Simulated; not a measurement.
# Se8In4Tl4, r2SCAN: a self-consistent calculation at fixed positions

Program: an electronic-structure code (development build), plane waves with its own PAW datasets. The cell is a slab in vacuum. It was generated, and needn't be a real material.

## Input

Lengths are in Å, energies in eV and positions fractional. Keys for the starting density, mixing and convergence are left out.

```yaml
crystal:
  lattice:
    - [6.511378, 0.0, 0.0]
    - [1.734969, 6.27952, 0.0]
    - [0.0, 0.0, 19.991928]
  atoms:
    - { symbol: Se, position: [0.194191, 0.84317, 0.211434] }
    - { symbol: Se, position: [0.615973, 0.268924, 0.467419] }
    - { symbol: Se, position: [0.640558, 0.983093, 0.082404] }
    - { symbol: Se, position: [0.060058, 0.403112, 0.340368] }
    - { symbol: Se, position: [0.223508, 0.573627, 0.044447] }
    - { symbol: Se, position: [0.650672, 0.990013, 0.296298] }
    - { symbol: Se, position: [0.786032, 0.434521, 0.172145] }
    - { symbol: Se, position: [0.202561, 0.854206, 0.429242] }
    - { symbol: In, position: [0.316038, 0.317572, 0.19182] }
    - { symbol: In, position: [0.730355, 0.729476, 0.447628] }
    - { symbol: In, position: [0.108388, 0.101925, 0.06486] }
    - { symbol: In, position: [0.524328, 0.525332, 0.320764] }
    - { symbol: Tl, position: [0.603234, 0.610278, 0.06487] }
    - { symbol: Tl, position: [0.026983, 0.014733, 0.321051] }
    - { symbol: Tl, position: [0.810153, 0.815779, 0.190091] }
    - { symbol: Tl, position: [0.234528, 0.235758, 0.447861] }
kpoints:
  mp_grid: { grid: [3, 3, 1], shift: [0.5, 0.0, 0.0] }
magnetization:
  spin_polarized: false
scf:
  occupations: { method: cold, width: 0.2327 }
  lower_state_search: "off"
hamiltonian:
  pseudopotentials: { kind: paw }
  xc: r2scan
basis:
  ecutwfc: 500
```

## Result

- Free energy: -112107.5043 eV per cell, -7006.7190 eV per atom (its zero depends on the PAW datasets)
- Energy extrapolated to zero smearing: -112107.4952 eV per cell
- Valence electrons: 232
- k-points at the start of the run: 5
- Spin: not polarised

Electrons near each atom are the smooth valence density's integral over a sphere (radii in Å: Se 1.40, In 1.40, Tl 1.40). The spheres may overlap, only waves up to 11 Å⁻¹ are summed, and the values aren't ionic charges.

| Atom | Electrons |
|---|---|
| Se 1 | 15.07 |
| Se 2 | 14.89 |
| Se 3 | 15.08 |
| Se 4 | 15.06 |
| Se 5 | 14.89 |
| Se 6 | 15.12 |
| Se 7 | 15.07 |
| Se 8 | 15.05 |
| In 9 | 11.23 |
| In 10 | 11.21 |
| In 11 | 11.21 |
| In 12 | 11.23 |
| Tl 13 | 11.37 |
| Tl 14 | 11.47 |
| Tl 15 | 11.52 |
| Tl 16 | 11.37 |

Long-wave Fourier components of the smooth valence density, as its integral over the cell times exp(-iG·r), in electrons:

| h k l | d, Å | Re | Im |
|---|---|---|---|
| 0 0 1 | 19.992 | -5.11 | -145 |
| 0 0 2 | 9.996 | 5.91 | -1.21 |
| 0 0 3 | 6.664 | -6.98 | -53.0 |
| 0 1 0 | 6.279 | 5.56 | 5.08 |
| 1 0 0 | 6.276 | -1.31 | -0.88 |
| 0 1 1 | 5.991 | -1.68 | 8.92 |
| 0 1 -1 | 5.991 | -13.1 | 22.0 |
| 1 0 1 | 5.988 | 2.60 | -4.59 |
| 1 0 -1 | 5.988 | -3.93 | 7.07 |
| 0 1 2 | 5.317 | 2.76 | 0.12 |
| 0 1 -2 | 5.317 | -14.3 | -8.32 |
| 1 0 2 | 5.315 | -1.95 | -1.51 |
| 1 0 -2 | 5.315 | -25.8 | -17.0 |
| 1 1 0 | 5.183 | 1.98 | 3.06 |

This state isn't known to be the ground state.
